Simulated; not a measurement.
# Se4VMo2, r2SCAN: a self-consistent calculation at fixed positions

Program: an electronic-structure code (development build), plane waves with its own PAW datasets. The cell is a known structure type with other elements put in, at an estimated volume. It was generated, and needn't be a real material.

## Input

Lengths are in Å, energies in eV and positions fractional. Keys for the starting density, mixing and convergence are left out.

```yaml
crystal:
  lattice:
    - [0.0, 3.440274, 0.0]
    - [6.324534, 0.0, 0.0]
    - [-2.847337, 1.720137, -6.195343]
  atoms:
    - { symbol: Se, position: [0.3675, 0.9726, 0.265] }
    - { symbol: Se, position: [0.6325, 0.0274, 0.735] }
    - { symbol: V, position: [0.0, 0.0, 0.0] }
    - { symbol: Se, position: [0.8938, 0.4493, 0.2124] }
    - { symbol: Se, position: [0.1062, 0.5507, 0.7876] }
    - { symbol: Mo, position: [0.2561, 0.6904, 0.4878] }
    - { symbol: Mo, position: [0.7439, 0.3096, 0.5122] }
kpoints:
  mp_grid: { grid: [5, 3, 3], shift: [0.5, 0.0, 0.0] }
magnetization:
  spin_polarized: false
scf:
  occupations: { method: gaussian, width: 0.0813 }
  lower_state_search: "off"
hamiltonian:
  pseudopotentials: { kind: paw }
  xc: r2scan
basis:
  ecutwfc: 500
```

## Result

- Free energy: -34768.4425 eV per cell, -4966.9204 eV per atom (its zero depends on the PAW datasets)
- Energy extrapolated to zero smearing: -34768.4326 eV per cell
- Valence electrons: 105
- k-points at the start of the run: 23
- Spin: not polarised

Electrons near each atom are the smooth valence density's integral over a sphere (radii in Å: Se 1.40, V 1.40, Mo 1.40). The spheres may overlap, only waves up to 11 Å⁻¹ are summed, and the values aren't ionic charges.

| Atom | Electrons |
|---|---|
| Se 1 | 15.21 |
| Se 2 | 15.21 |
| V 3 | 12.19 |
| Se 4 | 15.25 |
| Se 5 | 15.25 |
| Mo 6 | 12.61 |
| Mo 7 | 12.61 |

Long-wave Fourier components of the smooth valence density, as its integral over the cell times exp(-iG·r), in electrons:

| h k l | d, Å | Re | Im |
|---|---|---|---|
| 0 0 1 | 6.195 | -8.30 | 0.00 |
| 0 1 0 | 5.747 | 3.68 | 0.00 |
| 0 1 -1 | 5.515 | 12.8 | 0.00 |
| 0 1 1 | 3.540 | 6.40 | 0.00 |
| 0 1 -2 | 3.379 | 6.28 | 0.00 |
| 1 0 0 | 3.315 | 10.8 | 0.00 |
| 1 0 1 | 3.315 | 10.8 | 0.00 |
| 0 2 -1 | 3.158 | 2.80 | 0.00 |
| 0 0 2 | 3.098 | -17.5 | 0.00 |
| 1 1 0 | 3.021 | -0.80 | 0.00 |
| 1 -1 1 | 3.021 | -0.81 | 0.00 |
| 0 2 0 | 2.873 | 34.4 | 0.00 |
| 0 2 -2 | 2.758 | -41.7 | 0.00 |
| 1 1 1 | 2.742 | -40.3 | 0.00 |

This state isn't known to be the ground state.
